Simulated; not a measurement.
# Hf8V16, PBE: a self-consistent calculation at fixed positions

Program: an electronic-structure code (development build), plane waves with its own PAW datasets. The cell is strained, with displaced atoms. It was generated, and needn't be a real material.

## Input

Lengths are in Å, energies in eV and positions fractional. Keys for the starting density, mixing and convergence are left out.

```yaml
crystal:
  lattice:
    - [-7.65478, -0.021155, -0.019965]
    - [0.019965, 0.042143, 7.592472]
    - [3.858528, 7.572715, 3.848362]
  atoms:
    - { symbol: Hf, position: [0.98276, 0.008352, 0.993844] }
    - { symbol: Hf, position: [0.506844, 0.484939, 0.9966] }
    - { symbol: Hf, position: [0.748886, 0.746164, 0.503396] }
    - { symbol: Hf, position: [0.234931, 0.24694, 0.499541] }
    - { symbol: Hf, position: [0.870525, 0.152655, 0.260018] }
    - { symbol: Hf, position: [0.383953, 0.617055, 0.277817] }
    - { symbol: Hf, position: [0.585108, 0.898245, 0.745919] }
    - { symbol: Hf, position: [0.131649, 0.351337, 0.745832] }
    - { symbol: V, position: [0.715742, 0.272778, 0.668979] }
    - { symbol: V, position: [0.184251, 0.857575, 0.614859] }
    - { symbol: V, position: [0.979077, 0.525523, 0.124639] }
    - { symbol: V, position: [0.460878, 0.073523, 0.116723] }
    - { symbol: V, position: [0.826611, 0.42591, 0.889975] }
    - { symbol: V, position: [0.312625, 0.908087, 0.882918] }
    - { symbol: V, position: [0.579342, 0.170626, 0.371719] }
    - { symbol: V, position: [0.040964, 0.699458, 0.345721] }
    - { symbol: V, position: [0.830574, 0.447002, 0.375574] }
    - { symbol: V, position: [0.318927, 0.931628, 0.407652] }
    - { symbol: V, position: [0.540949, 0.189127, 0.837269] }
    - { symbol: V, position: [0.072036, 0.684906, 0.867436] }
    - { symbol: V, position: [0.962473, 0.066343, 0.641875] }
    - { symbol: V, position: [0.440411, 0.541279, 0.656653] }
    - { symbol: V, position: [0.664887, 0.834708, 0.082236] }
    - { symbol: V, position: [0.211496, 0.301679, 0.13962] }
kpoints:
  mp_grid: { grid: [3, 3, 3], shift: [0.5, 0.0, 0.5] }
magnetization:
  spin_polarized: false
scf:
  occupations: { method: fermi_dirac }
  lower_state_search: "off"
hamiltonian:
  pseudopotentials: { kind: paw }
  xc: pbe
basis:
  ecutwfc: 420
```

## Result

- Free energy: -172365.0589 eV per cell, -7181.8775 eV per atom (its zero depends on the PAW datasets)
- Energy extrapolated to zero smearing: -172364.3211 eV per cell
- Valence electrons: 416
- k-points at the start of the run: 14
- Spin: not polarised

Electrons near each atom are the smooth valence density's integral over a sphere (radii in Å: Hf 1.40, V 1.40). The spheres may overlap, only waves up to 11 Å⁻¹ are summed, and the values aren't ionic charges.

| Atom | Electrons |
|---|---|
| Hf 1 | 23.90 |
| Hf 2 | 23.90 |
| Hf 3 | 23.78 |
| Hf 4 | 24.04 |
| Hf 5 | 23.96 |
| Hf 6 | 23.77 |
| Hf 7 | 24.04 |
| Hf 8 | 23.90 |
| V 9 | 12.34 |
| V 10 | 12.43 |
| V 11 | 12.34 |
| V 12 | 12.17 |
| V 13 | 12.24 |
| V 14 | 12.44 |
| V 15 | 12.18 |
| V 16 | 12.10 |
| V 17 | 12.15 |
| V 18 | 12.21 |
| V 19 | 12.55 |
| V 20 | 12.20 |
| V 21 | 12.37 |
| V 22 | 12.21 |
| V 23 | 12.27 |
| V 24 | 12.27 |

Long-wave Fourier components of the smooth valence density, as its integral over the cell times exp(-iG·r), in electrons:

| h k l | d, Å | Re | Im |
|---|---|---|---|
| 0 0 1 | 7.541 | -1.67 | 9.67 |
| 1 0 -1 | 6.841 | -9.46 | 13.1 |
| 0 1 1 | 6.812 | -2.71 | 9.74 |
| 1 0 0 | 6.811 | -2.06 | -4.10 |
| 0 1 0 | 6.751 | 7.76 | -17.7 |
| 1 -1 -1 | 5.404 | -8.05 | -2.51 |
| 1 1 0 | 5.376 | -1.99 | -8.04 |
| 1 -1 -2 | 4.418 | 42.1 | -20.6 |
| 1 1 1 | 4.386 | 33.1 | -11.1 |
| 1 1 -1 | 4.369 | 22.3 | 31.1 |
| 1 -1 0 | 4.368 | 14.6 | 33.2 |
| 0 1 2 | 4.213 | -3.33 | 9.84 |
| 1 0 -2 | 4.213 | 6.50 | 5.10 |
| 1 0 1 | 4.191 | 0.74 | -0.12 |

This state isn't known to be the ground state.
